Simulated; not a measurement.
# S12P4Cd4, revPBE: a self-consistent calculation at fixed positions

Program: an electronic-structure code (development build), plane waves with its own PAW datasets. The cell is disordered. It was generated, and needn't be a real material.

## Input

Lengths are in Å, energies in eV and positions fractional. Keys for the starting density, mixing and convergence are left out.

```yaml
crystal:
  lattice:
    - [6.903365, -0.357395, -0.040312]
    - [0.594452, 8.363666, -0.684355]
    - [2.056471, -0.715752, 8.539949]
  atoms:
    - { symbol: S, position: [0.007812, 0.730002, 0.932297] }
    - { symbol: S, position: [0.413728, 0.221897, 0.886415] }
    - { symbol: S, position: [0.828349, 0.284125, 0.792569] }
    - { symbol: S, position: [0.683996, 0.086827, 0.03022] }
    - { symbol: P, position: [0.780976, 0.20132, 0.319034] }
    - { symbol: P, position: [0.046955, 0.521476, 0.508269] }
    - { symbol: P, position: [0.192419, 0.43488, 0.765632] }
    - { symbol: P, position: [0.446169, 0.408129, 0.461529] }
    - { symbol: S, position: [0.289261, 0.266568, 0.215105] }
    - { symbol: S, position: [0.072318, 0.173405, 0.49324] }
    - { symbol: S, position: [0.080746, 0.966036, 0.16976] }
    - { symbol: S, position: [0.645363, 0.417938, 0.14474] }
    - { symbol: S, position: [0.017104, 0.270153, 0.033145] }
    - { symbol: S, position: [0.408843, 0.893825, 0.914981] }
    - { symbol: S, position: [0.125666, 0.947864, 0.718872] }
    - { symbol: S, position: [0.365831, 0.872629, 0.410463] }
    - { symbol: Cd, position: [0.62198, 0.582029, 0.725544] }
    - { symbol: Cd, position: [0.295022, 0.632139, 0.129423] }
    - { symbol: Cd, position: [0.66619, 0.010338, 0.599653] }
    - { symbol: Cd, position: [0.814945, 0.703082, 0.315143] }
kpoints:
  mp_grid: { grid: [3, 2, 2], shift: [0.0, 0.0, 0.0] }
magnetization:
  spin_polarized: false
scf:
  occupations: { method: fermi_dirac, width: 0.0189 }
  lower_state_search: "off"
hamiltonian:
  pseudopotentials: { kind: paw }
  xc: revpbe
basis:
  ecutwfc: 420
```

## Result

- Free energy: -46910.3340 eV per cell, -2345.5167 eV per atom (its zero depends on the PAW datasets)
- Energy extrapolated to zero smearing: -46910.3238 eV per cell
- Valence electrons: 172
- k-points at the start of the run: 8
- Spin: not polarised

Electrons near each atom are the smooth valence density's integral over a sphere (radii in Å: S 1.32, P 1.39, Cd 1.40). The spheres may overlap, only waves up to 11 Å⁻¹ are summed, and the values aren't ionic charges.

| Atom | Electrons |
|---|---|
| S 1 | 4.90 |
| S 2 | 4.95 |
| S 3 | 4.94 |
| S 4 | 4.89 |
| P 5 | 3.87 |
| P 6 | 3.86 |
| P 7 | 3.87 |
| P 8 | 3.93 |
| S 9 | 4.90 |
| S 10 | 4.87 |
| S 11 | 4.91 |
| S 12 | 4.99 |
| S 13 | 4.92 |
| S 14 | 4.92 |
| S 15 | 4.82 |
| S 16 | 4.90 |
| Cd 17 | 18.46 |
| Cd 18 | 18.42 |
| Cd 19 | 18.44 |
| Cd 20 | 18.46 |

Long-wave Fourier components of the smooth valence density, as its integral over the cell times exp(-iG·r), in electrons:

| h k l | d, Å | Re | Im |
|---|---|---|---|
| 0 0 1 | 8.474 | -0.97 | -2.23 |
| 0 1 0 | 8.314 | -7.63 | 16.3 |
| 1 0 0 | 6.715 | -11.2 | 15.1 |
| 0 1 -1 | 6.444 | -24.1 | -8.92 |
| 1 0 1 | 6.000 | -13.0 | -40.8 |
| 0 1 1 | 5.530 | 0.01 | 6.14 |
| 1 1 0 | 5.370 | 2.62 | 3.70 |
| 1 -1 0 | 5.089 | 5.98 | 8.62 |
| 1 -1 1 | 5.006 | -13.8 | -3.40 |
| 1 0 -1 | 4.744 | 15.7 | -9.31 |
| 1 1 1 | 4.736 | 32.7 | 0.40 |
| 1 1 -1 | 4.359 | 8.50 | -0.61 |
| 0 0 2 | 4.237 | -17.1 | -17.6 |
| 0 2 0 | 4.157 | 3.57 | -28.7 |

This state isn't known to be the ground state.
